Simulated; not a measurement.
# Cu2Sb2, PBE +U: a self-consistent calculation at fixed positions

Program: an electronic-structure code (development build), plane waves with its own PAW datasets. The cell is a known structure type with other elements put in, at an estimated volume. It was generated, and needn't be a real material.

## Input

Lengths are in Å, energies in eV and positions fractional. Keys for the starting density, mixing and convergence are left out.

```yaml
crystal:
  lattice:
    - [5.37899438, 2.68949719, 2.68949719]
    - [2.68949719, 5.37899438, 2.68949719]
    - [2.68949719, 2.68949719, 5.37899438]
  atoms:
    - { symbol: Cu, position: [0.0, 0.0, 0.0], spin: 2.0 }
    - { symbol: Cu, position: [0.5, 0.5, 0.5], spin: 2.0 }
    - { symbol: Sb, position: [0.25, 0.25, 0.25] }
    - { symbol: Sb, position: [0.75, 0.75, 0.75] }
kpoints:
  mp_grid: { grid: [6, 6, 6], shift: [0.0, 0.0, 0.0] }
magnetization:
  spin_polarized: true
scf:
  occupations: { method: fermi_dirac }
hamiltonian:
  pseudopotentials: { kind: paw }
  xc: pbe
  hubbard:
    projectors: all-electron-ortho-atomic
    sites: [{ species: Cu, l: d, u_eff: 2.37 }]
basis:
  ecutwfc: 420
```

## Result

- Free energy: -26218.1082 eV per cell, -6554.5270 eV per atom (its zero depends on the PAW datasets)
- Energy extrapolated to zero smearing: -26218.0781 eV per cell
- Valence electrons: 68
- k-points at the start of the run: 32
- Spin: collinear, with every site's spin moment under 0.01 μB

Electrons near each atom are the smooth valence density's integral over a sphere (radii in Å: Cu 1.40, Sb 1.40). The spheres may overlap, only waves up to 11 Å⁻¹ are summed, and the values aren't ionic charges.

| Atom | Electrons |
|---|---|
| Cu 1 | 18.68 |
| Cu 2 | 18.68 |
| Sb 3 | 13.18 |
| Sb 4 | 13.18 |

Long-wave Fourier components of the smooth valence density, as its integral over the cell times exp(-iG·r), in electrons:

| h k l | d, Å | Re | Im |
|---|---|---|---|
| 2 2 2 | 3.106 | 11.4 | 0.00 |
| 0 1 1 | 3.106 | 11.4 | 0.00 |
| 1 0 1 | 3.106 | 11.4 | 0.00 |
| 1 1 0 | 3.106 | 11.4 | 0.00 |
| 2 1 1 | 2.689 | 43.6 | 0.00 |
| 1 1 2 | 2.689 | 43.6 | 0.00 |
| 1 2 1 | 2.689 | 43.6 | 0.00 |
| 1 0 -1 | 1.902 | 32.8 | 0.00 |
| 1 -1 0 | 1.902 | 32.8 | 0.00 |
| 2 3 3 | 1.902 | 32.8 | 0.00 |
| 3 2 3 | 1.902 | 32.8 | 0.00 |
| 3 3 2 | 1.902 | 32.8 | 0.00 |
| 0 1 -1 | 1.902 | 32.8 | 0.00 |
| 4 3 3 | 1.622 | 9.92 | 0.00 |

This state isn't known to be the ground state.
